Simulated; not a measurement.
# I2GaH2, r2SCAN: a self-consistent calculation at fixed positions

Program: an electronic-structure code (development build), plane waves with its own PAW datasets. The cell is a known structure type with other elements put in, at an estimated volume. It was generated, and needn't be a real material.

## Input

Lengths are in Å, energies in eV and positions fractional. Keys for the starting density, mixing and convergence are left out.

```yaml
crystal:
  lattice:
    - [-3.88136, 0.0, 2.510865]
    - [3.88136, 0.0, 2.510865]
    - [0.0, 6.880236, 2.510865]
  atoms:
    - { symbol: I, position: [0.10695, 0.10695, 0.27046] }
    - { symbol: I, position: [0.37741, 0.37741, 0.72954] }
    - { symbol: Ga, position: [0.99674, 0.99674, 0.0] }
    - { symbol: H, position: [0.76458, 0.98842, 0.0] }
    - { symbol: H, position: [0.98842, 0.76458, 0.0] }
kpoints:
  mp_grid: { grid: [5, 5, 3], shift: [0.0, 0.0, 0.0] }
magnetization:
  spin_polarized: false
scf:
  occupations: { method: fermi_dirac }
  lower_state_search: "off"
hamiltonian:
  pseudopotentials: { kind: paw }
  xc: r2scan
basis:
  ecutwfc: 500
```

## Result

- Free energy: -18868.1234 eV per cell, -3773.6247 eV per atom (its zero depends on the PAW datasets)
- Energy extrapolated to zero smearing: -18868.0457 eV per cell
- Valence electrons: 49
- k-points at the start of the run: 24
- Spin: not polarised

Electrons near each atom are the smooth valence density's integral over a sphere (radii in Å: I 1.40, Ga 1.40, H 0.66). The spheres may overlap, only waves up to 11 Å⁻¹ are summed, and the values aren't ionic charges.

| Atom | Electrons |
|---|---|
| I 1 | 15.21 |
| I 2 | 15.21 |
| Ga 3 | 14.05 |
| H 4 | 1.19 |
| H 5 | 1.19 |

Long-wave Fourier components of the smooth valence density, as its integral over the cell times exp(-iG·r), in electrons:

| h k l | d, Å | Re | Im |
|---|---|---|---|
| 0 0 1 | 6.880 | 9.90 | 0.00 |
| 0 1 0 | 4.031 | 12.1 | -15.3 |
| 0 1 1 | 4.031 | 12.1 | -15.3 |
| 1 0 0 | 4.031 | 12.1 | -15.3 |
| 1 0 1 | 4.031 | 12.1 | -15.3 |
| 1 -1 0 | 3.881 | 34.8 | 0.00 |
| 0 0 2 | 3.440 | -10.5 | 0.00 |
| 1 -1 1 | 3.381 | 7.05 | 0.00 |
| 1 -1 -1 | 3.381 | 7.05 | 0.00 |
| 0 1 2 | 3.104 | 9.16 | 18.2 |
| 0 1 -1 | 3.104 | 9.16 | 18.2 |
| 1 0 2 | 3.104 | 9.16 | 18.2 |
| 1 0 -1 | 3.104 | 9.16 | 18.2 |
| 1 -1 2 | 2.575 | -8.45 | 0.00 |

This state isn't known to be the ground state.
